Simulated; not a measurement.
# In2Se4Ag2, r2SCAN with spin-orbit coupling: a self-consistent calculation at fixed positions

Program: an electronic-structure code (development build), plane waves with its own PAW datasets. The cell is a known structure type with other elements put in, at an estimated volume. It was generated, and needn't be a real material.

## Input

Lengths are in Å, energies in eV and positions fractional. Keys for the starting density, mixing and convergence are left out.

```yaml
crystal:
  lattice:
    - [0.0, 6.191306, 0.0]
    - [6.191306, 0.0, 0.0]
    - [3.095653, 3.095653, -6.047083]
  atoms:
    - { symbol: In, position: [0.5, 0.5, 0.0] }
    - { symbol: In, position: [0.25, 0.75, 0.5] }
    - { symbol: Se, position: [0.375, 0.3868, 0.75] }
    - { symbol: Se, position: [0.6132, 0.125, 0.25] }
    - { symbol: Se, position: [0.875, 0.8632, 0.75] }
    - { symbol: Se, position: [0.1368, 0.625, 0.25] }
    - { symbol: Ag, position: [0.0, 0.0, 0.0] }
    - { symbol: Ag, position: [0.75, 0.25, 0.5] }
kpoints:
  mp_grid: { grid: [3, 3, 3], shift: [0.0, 0.0, 0.0] }
magnetization:
  noncollinear: true
  spin_orbit: true
scf:
  occupations: { method: gaussian, width: 0.0239 }
hamiltonian:
  pseudopotentials: { kind: paw_fr }
  xc: r2scan
total_charge: -1
basis:
  ecutwfc: 500
```

## Result

- Free energy: -48292.0601 eV per cell, -6036.5075 eV per atom (its zero depends on the PAW datasets)
- Energy extrapolated to zero smearing: -48292.0581 eV per cell
- Valence electrons: 129
- k-points at the start of the run: 6
- Spin: spinor wavefunctions, with every site's spin moment under 0.01 μB

Electrons near each atom are the smooth valence density's integral over a sphere (radii in Å: In 1.40, Se 1.40, Ag 1.40). The spheres may overlap, only waves up to 11 Å⁻¹ are summed, and the values aren't ionic charges.

| Atom | Electrons |
|---|---|
| In 1 | 11.51 |
| In 2 | 11.51 |
| Se 3 | 15.13 |
| Se 4 | 15.13 |
| Se 5 | 15.13 |
| Se 6 | 15.13 |
| Ag 7 | 18.03 |
| Ag 8 | 18.03 |

Long-wave Fourier components of the smooth valence density, as its integral over the cell times exp(-iG·r), in electrons:

| h k l | d, Å | Re | Im |
|---|---|---|---|
| 0 1 0 | 5.511 | 4.50 | -4.50 |
| 0 1 1 | 5.511 | 4.50 | 4.50 |
| 1 0 0 | 5.511 | 4.50 | 4.50 |
| 1 0 1 | 5.511 | 4.50 | -4.50 |
| 1 1 0 | 3.546 | 45.2 | 48.0 |
| 1 1 2 | 3.546 | 45.2 | -48.0 |
| 1 -1 1 | 3.546 | 45.2 | 48.0 |
| 1 -1 -1 | 3.546 | 45.2 | -48.0 |
| 0 1 2 | 3.378 | 6.70 | -6.70 |
| 0 1 -1 | 3.378 | 6.70 | 6.70 |
| 1 0 2 | 3.378 | 6.70 | 6.70 |
| 1 0 -1 | 3.378 | 6.70 | -6.70 |
| 0 2 1 | 3.096 | -2.85 | 0.00 |
| 2 0 1 | 3.096 | -2.85 | 0.00 |

This state isn't known to be the ground state.
